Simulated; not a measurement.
# Ba3In2Cl2O5, PBE: a self-consistent calculation at fixed positions

Program: an electronic-structure code (development build), plane waves with its own PAW datasets. The cell is a slab in vacuum. It was generated, and needn't be a real material.

## Input

Lengths are in Å, energies in eV and positions fractional. Keys for the starting density, mixing and convergence are left out.

```yaml
crystal:
  lattice:
    - [4.205183, 0.0, 0.0]
    - [-0.003346, -4.176308, 0.0]
    - [0.0, 0.0, 27.16366824]
  atoms:
    - { symbol: Ba, position: [0.707008, 0.75789, 0.49993976] }
    - { symbol: Ba, position: [0.76312, 0.704322, 0.65542918] }
    - { symbol: Ba, position: [0.755917, 0.708719, 0.3617911] }
    - { symbol: In, position: [0.259681, 0.238218, 0.42605609] }
    - { symbol: In, position: [0.236896, 0.26956, 0.58703908] }
    - { symbol: Cl, position: [0.258112, 0.233164, 0.31291797] }
    - { symbol: Cl, position: [0.245794, 0.187363, 0.68708203] }
    - { symbol: O, position: [0.239139, 0.755693, 0.42036171] }
    - { symbol: O, position: [0.693762, 0.282351, 0.42124372] }
    - { symbol: O, position: [0.262389, 0.726198, 0.59457248] }
    - { symbol: O, position: [0.738476, 0.243251, 0.58509474] }
    - { symbol: O, position: [0.184102, 0.267443, 0.50325864] }
kpoints:
  mp_grid: { grid: [4, 4, 1], shift: [0.0, 0.5, 0.0] }
magnetization:
  spin_polarized: false
scf:
  occupations: { method: fermi_dirac }
  lower_state_search: "off"
hamiltonian:
  pseudopotentials: { kind: paw }
  xc: pbe
efield:
  axis: 3
  dipole_correction: true
basis:
  ecutwfc: 420
```

## Result

- Free energy: -34052.1203 eV per cell, -2837.6767 eV per atom (its zero depends on the PAW datasets)
- Energy extrapolated to zero smearing: -34052.1202 eV per cell
- Valence electrons: 100
- k-points at the start of the run: 8
- Spin: not polarised

Electrons near each atom are the smooth valence density's integral over a sphere (radii in Å: Ba 1.40, In 1.40, Cl 1.28, O 0.95). The spheres may overlap, only waves up to 11 Å⁻¹ are summed, and the values aren't ionic charges.

| Atom | Electrons |
|---|---|
| Ba 1 | 7.35 |
| Ba 2 | 7.43 |
| Ba 3 | 7.46 |
| In 4 | 12.09 |
| In 5 | 11.84 |
| Cl 6 | 6.22 |
| Cl 7 | 6.29 |
| O 8 | 5.71 |
| O 9 | 5.78 |
| O 10 | 5.71 |
| O 11 | 5.66 |
| O 12 | 5.62 |

Long-wave Fourier components of the smooth valence density, as its integral over the cell times exp(-iG·r), in electrons:

| h k l | d, Å | Re | Im |
|---|---|---|---|
| 0 0 1 | 27.164 | -76.2 | 2.35 |
| 0 0 2 | 13.582 | 25.6 | -1.59 |
| 0 0 3 | 9.055 | 12.6 | -2.09 |
| 0 0 4 | 6.791 | -21.3 | 5.65 |
| 0 0 5 | 5.433 | 14.8 | -6.71 |
| 0 0 6 | 4.527 | -12.8 | 5.63 |
| 1 0 0 | 4.205 | -0.85 | -17.8 |
| 0 1 0 | 4.176 | -2.73 | -17.5 |
| 1 0 1 | 4.156 | 1.31 | 14.8 |
| 1 0 -1 | 4.156 | 0.27 | 11.7 |
| 0 1 1 | 4.128 | 2.70 | 13.8 |
| 0 1 -1 | 4.128 | 2.79 | 13.4 |
| 1 0 2 | 4.017 | -1.77 | -7.12 |
| 1 0 -2 | 4.017 | 0.76 | -2.73 |

This state isn't known to be the ground state.
